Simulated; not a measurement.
# Na6Cr2O6N2, r2SCAN: a self-consistent calculation at fixed positions

Program: an electronic-structure code (development build), plane waves with its own PAW datasets. The cell is a known structure type with other elements put in, at an estimated volume. It was generated, and needn't be a real material.

## Input

Lengths are in Å, energies in eV and positions fractional. Keys for the starting density, mixing and convergence are left out.

```yaml
crystal:
  lattice:
    - [7.170537, 0.0, 0.0]
    - [0.0, 6.184455, 0.0]
    - [0.0, 0.0, 5.579646]
  atoms:
    - { symbol: Na, position: [0.244, 0.3277, 0.984] }
    - { symbol: Na, position: [0.256, 0.6723, 0.484] }
    - { symbol: Na, position: [0.756, 0.3277, 0.984] }
    - { symbol: Na, position: [0.744, 0.6723, 0.484] }
    - { symbol: Cr, position: [0.0, 0.8257, 0.0] }
    - { symbol: Cr, position: [0.5, 0.1743, 0.5] }
    - { symbol: O, position: [0.2056, 0.6902, 0.8975] }
    - { symbol: O, position: [0.2944, 0.3098, 0.3975] }
    - { symbol: O, position: [0.7944, 0.6902, 0.8975] }
    - { symbol: O, position: [0.7056, 0.3098, 0.3975] }
    - { symbol: Na, position: [0.5, 0.8386, 0.981] }
    - { symbol: Na, position: [0.0, 0.1614, 0.481] }
    - { symbol: "N", position: [0.5, 0.173, 0.8194] }
    - { symbol: "N", position: [0.0, 0.827, 0.3194] }
    - { symbol: O, position: [0.0, 0.101, 0.8975] }
    - { symbol: O, position: [0.5, 0.899, 0.3975] }
kpoints:
  mp_grid: { grid: [3, 3, 3], shift: [0.5, 0.0, 0.0] }
magnetization:
  spin_polarized: false
scf:
  occupations: { method: fermi_dirac }
  lower_state_search: "off"
hamiltonian:
  pseudopotentials: { kind: paw }
  xc: r2scan
basis:
  ecutwfc: 500
```

## Result

- Free energy: -19886.2858 eV per cell, -1242.8929 eV per atom (its zero depends on the PAW datasets)
- Energy extrapolated to zero smearing: -19886.2857 eV per cell
- Valence electrons: 128
- k-points at the start of the run: 8
- Spin: not polarised

Electrons near each atom are the smooth valence density's integral over a sphere (radii in Å: Na 1.40, Cr 1.40, O 0.95, N 1.02). The spheres may overlap, only waves up to 11 Å⁻¹ are summed, and the values aren't ionic charges.

| Atom | Electrons |
|---|---|
| Na 1 | 8.44 |
| Na 2 | 8.44 |
| Na 3 | 8.44 |
| Na 4 | 8.44 |
| Cr 5 | 14.94 |
| Cr 6 | 14.94 |
| O 7 | 5.65 |
| O 8 | 5.65 |
| O 9 | 5.65 |
| O 10 | 5.65 |
| Na 11 | 8.40 |
| Na 12 | 8.40 |
| N 13 | 4.74 |
| N 14 | 4.74 |
| O 15 | 5.64 |
| O 16 | 5.64 |

Long-wave Fourier components of the smooth valence density, as its integral over the cell times exp(-iG·r), in electrons:

| h k l | d, Å | Re | Im |
|---|---|---|---|
| 0 1 0 | 6.184 | 9.96 | 0.00 |
| 1 1 0 | 4.683 | 0.00 | 13.2 |
| 1 -1 0 | 4.683 | 0.00 | -13.2 |
| 1 0 1 | 4.404 | 18.0 | 0.43 |
| 1 0 -1 | 4.404 | 18.0 | -0.43 |
| 0 1 1 | 4.143 | -0.04 | 13.1 |
| 0 1 -1 | 4.143 | 0.04 | 13.1 |
| 1 1 1 | 3.587 | 4.53 | -0.69 |
| 1 1 -1 | 3.587 | 4.53 | 0.69 |
| 1 -1 1 | 3.587 | 4.53 | -0.69 |
| 1 -1 -1 | 3.587 | 4.53 | 0.69 |
| 2 0 0 | 3.585 | 6.77 | 0.00 |
| 2 1 0 | 3.102 | 45.0 | 0.00 |
| 2 -1 0 | 3.102 | 45.0 | 0.00 |

This state isn't known to be the ground state.
